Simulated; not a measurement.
# Ge2PrNi2, r2SCAN: a self-consistent calculation at fixed positions

Program: an electronic-structure code (development build), plane waves with its own PAW datasets. The cell is a known structure type with other elements put in, at an estimated volume. It was generated, and needn't be a real material.

## Input

Lengths are in Å, energies in eV and positions fractional. Keys for the starting density, mixing and convergence are left out.

```yaml
crystal:
  lattice:
    - [0.0, 4.059254, 0.0]
    - [4.059254, 0.0, 0.0]
    - [2.029627, 2.029627, -4.603029]
  atoms:
    - { symbol: Ge, position: [0.375, 0.375, 0.25] }
    - { symbol: Ge, position: [0.625, 0.625, 0.75] }
    - { symbol: Pr, position: [0.0, 0.0, 0.0] }
    - { symbol: Ni, position: [0.75, 0.25, 0.5] }
    - { symbol: Ni, position: [0.25, 0.75, 0.5] }
kpoints:
  mp_grid: { grid: [5, 5, 4], shift: [0.5, 0.5, 0.5] }
magnetization:
  spin_polarized: false
scf:
  occupations: { method: fermi_dirac, width: 0.0623 }
  lower_state_search: standard
hamiltonian:
  pseudopotentials: { kind: paw }
  xc: r2scan
basis:
  ecutwfc: 500
```

## Result

- Free energy: -27247.0265 eV per cell, -5449.4053 eV per atom (its zero depends on the PAW datasets)
- Energy extrapolated to zero smearing: -27246.9704 eV per cell
- Valence electrons: 77
- k-points at the start of the run: 30
- Spin: not polarised

Electrons near each atom are the smooth valence density's integral over a sphere (radii in Å: Ge 1.40, Pr 1.40, Ni 1.38). The spheres may overlap, only waves up to 11 Å⁻¹ are summed, and the values aren't ionic charges.

| Atom | Electrons |
|---|---|
| Ge 1 | 13.52 |
| Ge 2 | 13.52 |
| Pr 3 | 10.53 |
| Ni 4 | 17.93 |
| Ni 5 | 17.93 |

Long-wave Fourier components of the smooth valence density, as its integral over the cell times exp(-iG·r), in electrons:

| h k l | d, Å | Re | Im |
|---|---|---|---|
| 0 0 1 | 4.603 | -23.0 | 0.00 |
| 0 1 0 | 3.714 | -8.06 | 0.00 |
| 0 1 1 | 3.714 | -8.06 | 0.00 |
| 1 0 0 | 3.714 | -8.06 | 0.00 |
| 1 0 1 | 3.714 | -8.06 | 0.00 |
| 1 1 1 | 2.870 | -2.72 | 0.00 |
| 1 -1 0 | 2.870 | -2.72 | 0.00 |
| 0 1 2 | 2.448 | 15.9 | 0.00 |
| 0 1 -1 | 2.448 | 15.9 | 0.00 |
| 1 0 2 | 2.448 | 15.9 | 0.00 |
| 1 0 -1 | 2.448 | 15.9 | 0.00 |
| 1 1 0 | 2.436 | 28.1 | 0.00 |
| 1 1 2 | 2.436 | 28.1 | 0.00 |
| 1 -1 1 | 2.436 | 28.1 | 0.00 |

This state isn't known to be the ground state.
